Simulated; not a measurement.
# O7SrAl2B2, PBE: a self-consistent calculation at fixed positions

Program: an electronic-structure code (development build), plane waves with its own PAW datasets. The cell matches entry 1521340 of the Crystallography Open Database, at 1.006 times its volume per atom.

## Input

Lengths are in Å, energies in eV and positions fractional. Keys for the starting density, mixing and convergence are left out.

```yaml
crystal:
  lattice:
    - [2.456382, 4.254572, 0.0]
    - [-2.456382, 4.254572, 0.0]
    - [0.0, -2.836378, 7.993046]
  atoms:
    - { symbol: O, position: [0.5, 0.4999, 0.4999] }
    - { symbol: O, position: [0.3205, 0.9572, 0.7927] }
    - { symbol: O, position: [0.515, 0.3205, 0.7927] }
    - { symbol: O, position: [0.9572, 0.515, 0.7927] }
    - { symbol: O, position: [0.485, 0.0428, 0.2073] }
    - { symbol: O, position: [0.0428, 0.6795, 0.2073] }
    - { symbol: O, position: [0.6795, 0.485, 0.2073] }
    - { symbol: Sr, position: [0.0, 0.0, 0.0] }
    - { symbol: Al, position: [0.5704, 0.5703, 0.7111] }
    - { symbol: Al, position: [0.4296, 0.4297, 0.2889] }
    - { symbol: B, position: [0.7353, 0.7352, 0.2058] }
    - { symbol: B, position: [0.2647, 0.2648, 0.7942] }
kpoints:
  mp_grid: { grid: [4, 4, 3], shift: [0.5, 0.5, 0.0] }
magnetization:
  spin_polarized: false
scf:
  occupations: { method: gaussian, width: 0.0794 }
  lower_state_search: "off"
hamiltonian:
  pseudopotentials: { kind: paw }
  xc: pbe
basis:
  ecutwfc: 420
```

## Result

- Free energy: -8919.4671 eV per cell, -743.2889 eV per atom (its zero depends on the PAW datasets)
- Energy extrapolated to zero smearing: -8919.4671 eV per cell
- Valence electrons: 64
- k-points at the start of the run: 24
- Spin: not polarised

Electrons near each atom are the smooth valence density's integral over a sphere (radii in Å: O 0.95, Sr 1.40, Al 1.40, B 1.15). The spheres may overlap, only waves up to 11 Å⁻¹ are summed, and the values aren't ionic charges.

| Atom | Electrons |
|---|---|
| O 1 | 5.87 |
| O 2 | 5.95 |
| O 3 | 5.95 |
| O 4 | 5.95 |
| O 5 | 5.95 |
| O 6 | 5.95 |
| O 7 | 5.95 |
| Sr 8 | 8.03 |
| Al 9 | 4.89 |
| Al 10 | 4.90 |
| B 11 | 5.13 |
| B 12 | 5.13 |

Long-wave Fourier components of the smooth valence density, as its integral over the cell times exp(-iG·r), in electrons:

| h k l | d, Å | Re | Im |
|---|---|---|---|
| 0 0 1 | 7.993 | 12.1 | 0.00 |
| 0 1 0 | 4.189 | -6.21 | 0.00 |
| 1 0 0 | 4.189 | -6.21 | 0.00 |
| 1 1 -1 | 4.189 | -6.21 | 0.00 |
| 0 1 -1 | 4.010 | 2.83 | 0.00 |
| 1 0 -1 | 4.010 | 2.83 | 0.00 |
| 1 1 0 | 4.010 | 2.83 | 0.00 |
| 0 0 2 | 3.997 | -20.0 | 0.01 |
| 0 1 1 | 3.470 | 16.7 | 0.01 |
| 1 0 1 | 3.470 | 16.7 | 0.00 |
| 1 1 -2 | 3.470 | 16.7 | 0.00 |
| 0 1 -2 | 3.183 | 0.79 | 0.00 |
| 1 0 -2 | 3.183 | 0.79 | 0.01 |
| 1 1 1 | 3.183 | 0.79 | -0.01 |

This state isn't known to be the ground state.
